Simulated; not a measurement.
# TmCu5, a composed functional: a self-consistent calculation at fixed positions

Program: an electronic-structure code (development build), plane waves with its own PAW datasets. The cell is a slab in vacuum. It was generated, and needn't be a real material.

## Input

Lengths are in Å, energies in eV and positions fractional. Keys for the starting density, mixing and convergence are left out.

```yaml
crystal:
  lattice:
    - [4.735195, 0.0, 0.0]
    - [-2.364045, 8.00468, 0.0]
    - [0.0, 0.0, 18.1728415]
  atoms:
    - { symbol: Tm, position: [0.099459, 0.776633, 0.49468462] }
    - { symbol: Cu, position: [0.710977, 0.467508, 0.48098383] }
    - { symbol: Cu, position: [0.179863, 0.471524, 0.47961595] }
    - { symbol: Cu, position: [0.836935, 0.251017, 0.53226907] }
    - { symbol: Cu, position: [0.679573, 0.968303, 0.4746473] }
    - { symbol: Cu, position: [0.274638, 0.15602, 0.46773093] }
kpoints:
  mp_grid: { grid: [4, 3, 1], shift: [0.0, 0.0, 0.0] }
magnetization:
  spin_polarized: false
scf:
  occupations: { method: fermi_dirac, width: 0.0653 }
  lower_state_search: standard
hamiltonian:
  pseudopotentials: { kind: paw }
  xc: { exchange: r2scan, correlation: pbe }
efield:
  axis: 3
  dipole_correction: true
  amplitude: 0.223
basis:
  ecutwfc: 500
```

## Result

- Free energy: -46065.1681 eV per cell, -7677.5280 eV per atom (its zero depends on the PAW datasets)
- Energy extrapolated to zero smearing: -46065.0682 eV per cell
- Valence electrons: 118
- k-points at the start of the run: 7
- Spin: not polarised

Electrons near each atom are the smooth valence density's integral over a sphere (radii in Å: Tm 1.40, Cu 1.40). The spheres may overlap, only waves up to 11 Å⁻¹ are summed, and the values aren't ionic charges.

| Atom | Electrons |
|---|---|
| Tm 1 | 20.81 |
| Cu 2 | 18.59 |
| Cu 3 | 18.58 |
| Cu 4 | 18.40 |
| Cu 5 | 18.30 |
| Cu 6 | 18.16 |

Long-wave Fourier components of the smooth valence density, as its integral over the cell times exp(-iG·r), in electrons:

| h k l | d, Å | Re | Im |
|---|---|---|---|
| 0 0 1 | 18.173 | -116 | -8.50 |
| 0 0 2 | 9.086 | 109 | 16.4 |
| 0 1 0 | 8.005 | -4.39 | -15.7 |
| 0 1 1 | 7.325 | 5.59 | 14.4 |
| 0 1 -1 | 7.325 | 3.44 | 15.6 |
| 0 0 3 | 6.058 | -98.2 | -23.1 |
| 0 1 2 | 6.006 | -6.91 | -11.8 |
| 0 1 -2 | 6.006 | -2.82 | -14.0 |
| 0 1 3 | 4.830 | 8.23 | 8.19 |
| 0 1 -3 | 4.830 | 2.54 | 11.0 |
| 0 0 4 | 4.543 | 85.2 | 28.5 |
| 1 0 0 | 4.541 | 17.1 | 3.05 |
| 1 -1 0 | 4.540 | -18.0 | -3.79 |
| 1 0 1 | 4.406 | -21.0 | -0.49 |

This state isn't known to be the ground state.
